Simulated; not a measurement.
# Sm3NIn, PBE +U: a self-consistent calculation at fixed positions

Program: an electronic-structure code (development build), plane waves with its own PAW datasets. The cell is strained, with displaced atoms. It was generated, and needn't be a real material.

## Input

Lengths are in Å, energies in eV and positions fractional. Keys for the starting density, mixing and convergence are left out.

```yaml
crystal:
  lattice:
    - [4.826468, 0.002611, -0.027546]
    - [0.002611, 4.937002, 0.033101]
    - [-0.027546, 0.033101, 4.862621]
  atoms:
    - { symbol: Sm, position: [0.534717, 0.515316, 0.990904], spin: 5.0 }
    - { symbol: Sm, position: [0.983813, 0.491455, 0.496856], spin: -5.0 }
    - { symbol: Sm, position: [0.482445, 0.005294, 0.51678], spin: 5.0 }
    - { symbol: "N", position: [0.467984, 0.488005, 0.503518] }
    - { symbol: In, position: [0.999156, 0.020322, 0.007334] }
kpoints:
  mp_grid: { grid: [4, 4, 4], shift: [0.0, 0.0, 0.0] }
magnetization:
  spin_polarized: true
scf:
  occupations: { method: tetrahedron }
hamiltonian:
  pseudopotentials: { kind: paw }
  xc: pbe
  hubbard:
    projectors: atomic
    sites: [{ species: Sm, l: f, u: 7.16, j: 0.68 }]
basis:
  ecutwfc: 420
```

## Result

- Free energy: -30715.7757 eV per cell, -6143.1551 eV per atom (its zero depends on the PAW datasets)
- Valence electrons: 66
- k-points at the start of the run: 36
- Spin: collinear
- Total spin moment of the cell: about 6.0 μB

Electrons near each atom are the smooth valence density's integral over a sphere (radii in Å: Sm 1.40, N 1.02, In 1.40). The spheres may overlap, only waves up to 11 Å⁻¹ are summed, and the values aren't ionic charges. The spin moments are the program's own, from other spheres that don't overlap.

| Atom | Electrons | Spin moment, μB |
|---|---|---|
| Sm 1 | 13.98 | 5.58 |
| Sm 2 | 13.70 | -4.89 |
| Sm 3 | 13.66 | 4.94 |
| N 4 | 4.88 | -0.05 |
| In 5 | 11.57 | -0.02 |

Long-wave Fourier components of the smooth valence density, as the integral over the cell of the density times exp(-iG·r), in electrons:

| h k l | d, Å | Re | Im |
|---|---|---|---|
| 0 1 0 | 4.937 | -6.37 | -1.57 |
| 0 0 1 | 4.862 | -5.90 | 1.36 |
| 1 0 0 | 4.826 | -5.92 | 1.70 |
| 0 1 1 | 3.488 | 2.39 | 1.18 |
| 1 1 0 | 3.453 | 2.44 | -5.27 |
| 1 -1 0 | 3.449 | 2.89 | -1.43 |
| 1 0 -1 | 3.445 | 2.48 | 5.27 |
| 0 1 -1 | 3.441 | 2.52 | 0.84 |
| 1 0 1 | 3.406 | 2.51 | 0.81 |
| 1 -1 -1 | 2.837 | 27.8 | 1.51 |
| 1 1 1 | 2.817 | 27.7 | -2.98 |
| 1 1 -1 | 2.814 | 27.4 | -2.01 |
| 1 -1 1 | 2.790 | 27.8 | 0.59 |
| 0 2 0 | 2.468 | 29.6 | -2.19 |

A later search on this cell and these settings reached a state 9.2 meV per atom lower, so the state above isn't the ground state. An open f shell has many self-consistent states, and a run often ends in a higher one.
